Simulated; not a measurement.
# TmB2Co3, PBE: a self-consistent calculation at fixed positions

Program: an electronic-structure code (development build), plane waves with its own PAW datasets. The cell is strained, with displaced atoms. It was generated, and needn't be a real material.

## Input

Lengths are in Å, energies in eV and positions fractional. Keys for the starting density, mixing and convergence are left out.

```yaml
crystal:
  lattice:
    - [2.569946, 4.464286, -0.097136]
    - [-2.472061, 4.407773, -0.13114]
    - [0.020569, -0.079721, 3.079587]
  atoms:
    - { symbol: Tm, position: [0.927912, 0.078578, 0.027095] }
    - { symbol: B, position: [0.281608, 0.342347, 0.038279] }
    - { symbol: B, position: [0.68038, 0.660328, 0.99457] }
    - { symbol: Co, position: [0.499418, 0.487981, 0.518564] }
    - { symbol: Co, position: [0.506049, 0.98423, 0.491685] }
    - { symbol: Co, position: [0.988875, 0.500724, 0.388294] }
kpoints:
  mp_grid: { grid: [4, 4, 6], shift: [0.5, 0.5, 0.5] }
magnetization:
  spin_polarized: false
scf:
  occupations: { method: fermi_dirac }
  lower_state_search: "off"
hamiltonian:
  pseudopotentials: { kind: paw }
  xc: pbe
basis:
  ecutwfc: 420
```

## Result

- Free energy: -28602.1369 eV per cell, -4767.0228 eV per atom (its zero depends on the PAW datasets)
- Energy extrapolated to zero smearing: -28601.8826 eV per cell
- Valence electrons: 80
- k-points at the start of the run: 48
- Spin: not polarised

Electrons near each atom are the smooth valence density's integral over a sphere (radii in Å: Tm 1.40, B 1.15, Co 1.39). The spheres may overlap, only waves up to 11 Å⁻¹ are summed, and the values aren't ionic charges.

| Atom | Electrons |
|---|---|
| Tm 1 | 21.17 |
| B 2 | 3.27 |
| B 3 | 3.17 |
| Co 4 | 17.11 |
| Co 5 | 17.16 |
| Co 6 | 17.76 |

Long-wave Fourier components of the smooth valence density, as the integral over the cell of the density times exp(-iG·r), in electrons:

| h k l | d, Å | Re | Im |
|---|---|---|---|
| 1 1 0 | 4.431 | 1.55 | -1.78 |
| 1 0 0 | 4.425 | 0.96 | 9.67 |
| 0 1 0 | 4.339 | -0.39 | -8.48 |
| 0 0 1 | 3.076 | -16.6 | -10.6 |
| 1 1 -1 | 2.591 | 22.2 | -7.68 |
| 2 1 0 | 2.574 | 3.42 | 3.94 |
| 0 1 -1 | 2.555 | 21.1 | -10.5 |
| 1 0 -1 | 2.542 | 24.8 | 15.4 |
| 1 2 0 | 2.524 | 2.85 | -9.85 |
| 1 -1 0 | 2.520 | -1.30 | 11.6 |
| 1 0 1 | 2.510 | 27.1 | -5.25 |
| 1 1 1 | 2.468 | 20.6 | 6.69 |
| 0 1 1 | 2.466 | 18.3 | -3.21 |
| 2 2 0 | 2.215 | 43.2 | 3.18 |

This state isn't known to be the ground state. Spin polarisation was switched off, and a magnetic state may lie much lower.
